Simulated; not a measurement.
# O3VSr, PBEsol: a self-consistent calculation at fixed positions

Program: an electronic-structure code (development build), plane waves with its own PAW datasets. The cell is a known structure type with other elements put in, at an estimated volume. It was generated, and needn't be a real material.

## Input

Lengths are in Å, energies in eV and positions fractional. Keys for the starting density, mixing and convergence are left out.

```yaml
crystal:
  lattice:
    - [3.997144, 0.0, 0.0]
    - [0.0, 3.997144, 0.0]
    - [0.0, 0.0, 3.997144]
  atoms:
    - { symbol: O, position: [0.5, 0.5, 0.0] }
    - { symbol: O, position: [0.0, 0.5, 0.5] }
    - { symbol: O, position: [0.5, 0.0, 0.5] }
    - { symbol: V, position: [0.5, 0.5, 0.5] }
    - { symbol: Sr, position: [0.0, 0.0, 0.0] }
kpoints:
  mp_grid: { grid: [5, 5, 5], shift: [0.0, 0.0, 0.0] }
magnetization:
  spin_polarized: false
scf:
  occupations: { method: fermi_dirac }
  lower_state_search: "off"
hamiltonian:
  pseudopotentials: { kind: paw }
  xc: pbesol
basis:
  ecutwfc: 420
```

## Result

- Free energy: -8066.0695 eV per cell, -1613.2139 eV per atom (its zero depends on the PAW datasets)
- Energy extrapolated to zero smearing: -8066.0224 eV per cell
- Valence electrons: 41
- k-points at the start of the run: 10
- Spin: not polarised

Electrons near each atom are the smooth valence density's integral over a sphere (radii in Å: O 0.95, V 1.40, Sr 1.40). The spheres may overlap, only waves up to 11 Å⁻¹ are summed, and the values aren't ionic charges.

| Atom | Electrons |
|---|---|
| O 1 | 5.63 |
| O 2 | 5.63 |
| O 3 | 5.63 |
| V 4 | 12.82 |
| Sr 5 | 8.00 |

Long-wave Fourier components of the smooth valence density, as its integral over the cell times exp(-iG·r), in electrons:

| h k l | d, Å | Re | Im |
|---|---|---|---|
| 0 0 1 | 3.997 | -8.69 | 0.00 |
| 0 1 0 | 3.997 | -8.69 | 0.00 |
| 1 0 0 | 3.997 | -8.69 | 0.00 |
| 0 1 1 | 2.826 | 7.79 | 0.00 |
| 0 1 -1 | 2.826 | 7.79 | 0.00 |
| 1 0 1 | 2.826 | 7.79 | 0.00 |
| 1 0 -1 | 2.826 | 7.79 | 0.00 |
| 1 1 0 | 2.826 | 7.79 | 0.00 |
| 1 -1 0 | 2.826 | 7.79 | 0.00 |
| 1 1 1 | 2.308 | 7.31 | 0.00 |
| 1 1 -1 | 2.308 | 7.31 | 0.00 |
| 1 -1 1 | 2.308 | 7.31 | 0.00 |
| 1 -1 -1 | 2.308 | 7.31 | 0.00 |
| 0 0 2 | 1.999 | 16.8 | 0.00 |

This state isn't known to be the ground state.
